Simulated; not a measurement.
# Li2PbSiS4, a composed functional: a self-consistent calculation at fixed positions

Program: an electronic-structure code (development build), plane waves with its own PAW datasets. The cell is strained, with displaced atoms. It was generated, and needn't be a real material.

## Input

Lengths are in Å, energies in eV and positions fractional. Keys for the starting density, mixing and convergence are left out.

```yaml
crystal:
  lattice:
    - [-3.214988, 3.263131, 3.862177]
    - [3.223279, -3.262177, 3.868308]
    - [3.14085, 3.18804, -3.86138]
  atoms:
    - { symbol: Li, position: [0.730412, 0.223216, 0.489692] }
    - { symbol: Li, position: [0.248829, 0.70661, 0.454373] }
    - { symbol: Pb, position: [0.520509, 0.510837, 0.030533] }
    - { symbol: Si, position: [0.999748, 0.99575, 0.005618] }
    - { symbol: S, position: [0.349822, 0.371549, 0.385698] }
    - { symbol: S, position: [0.631382, 0.003553, 0.978415] }
    - { symbol: S, position: [0.971522, 0.921466, 0.596139] }
    - { symbol: S, position: [0.008262, 0.63464, 0.949123] }
kpoints:
  mp_grid: { grid: [2, 2, 3], shift: [0, 0, 0] }
magnetization:
  spin_polarized: false
scf:
  occupations: { method: methfessel_paxton, width: 0.0328 }
hamiltonian:
  pseudopotentials: { kind: paw }
  xc: { exchange: pbe, correlation: pbe, exx: { coeff: 0.308 } }
basis:
  ecutwfc: 420
```

## Result

The hybrid ran on the mesh above. Its free energy and density were then corrected to a 4×4×4 mesh, by adding the change that a PBE run showed between the two meshes.

- Free energy: -16572.6532 eV per cell, -2071.5816 eV per atom (its zero depends on the PAW datasets)
- Valence electrons: 48
- k-points at the start of the run: 8
- Spin: not polarised

Electrons near each atom are the smooth valence density's integral over a sphere (radii in Å: Li 1.40, Pb 1.40, Si 1.40, S 1.32). The spheres may overlap, only waves up to 11 Å⁻¹ are summed, and the values aren't ionic charges.

| Atom | Electrons |
|---|---|
| Li 1 | 2.81 |
| Li 2 | 3.10 |
| Pb 3 | 11.77 |
| Si 4 | 4.02 |
| S 5 | 5.48 |
| S 6 | 5.44 |
| S 7 | 5.44 |
| S 8 | 5.53 |

Long-wave Fourier components of the smooth valence density, as its integral over the cell times exp(-iG·r), in electrons:

| h k l | d, Å | Re | Im |
|---|---|---|---|
| 1 0 0 | 4.953 | -5.15 | 1.56 |
| 0 1 -1 | 4.952 | -3.29 | -1.37 |
| 0 1 0 | 4.918 | -6.15 | 2.90 |
| 1 0 -1 | 4.907 | -4.70 | -0.76 |
| 1 -1 0 | 4.583 | 10.3 | -0.69 |
| 0 0 1 | 4.478 | 9.13 | -1.22 |
| 1 1 -1 | 3.865 | 0.31 | -0.53 |
| 1 -1 1 | 3.225 | 5.26 | -2.68 |
| 1 -1 -1 | 3.181 | 2.79 | 1.56 |
| 0 2 -1 | 2.957 | 11.7 | -6.03 |
| 2 0 -1 | 2.953 | 11.2 | -8.81 |
| 1 1 0 | 2.929 | 9.81 | 7.84 |
| 1 1 -2 | 2.924 | 12.1 | 9.23 |
| 1 -2 1 | 2.719 | -6.94 | 6.90 |

This state isn't known to be the ground state.
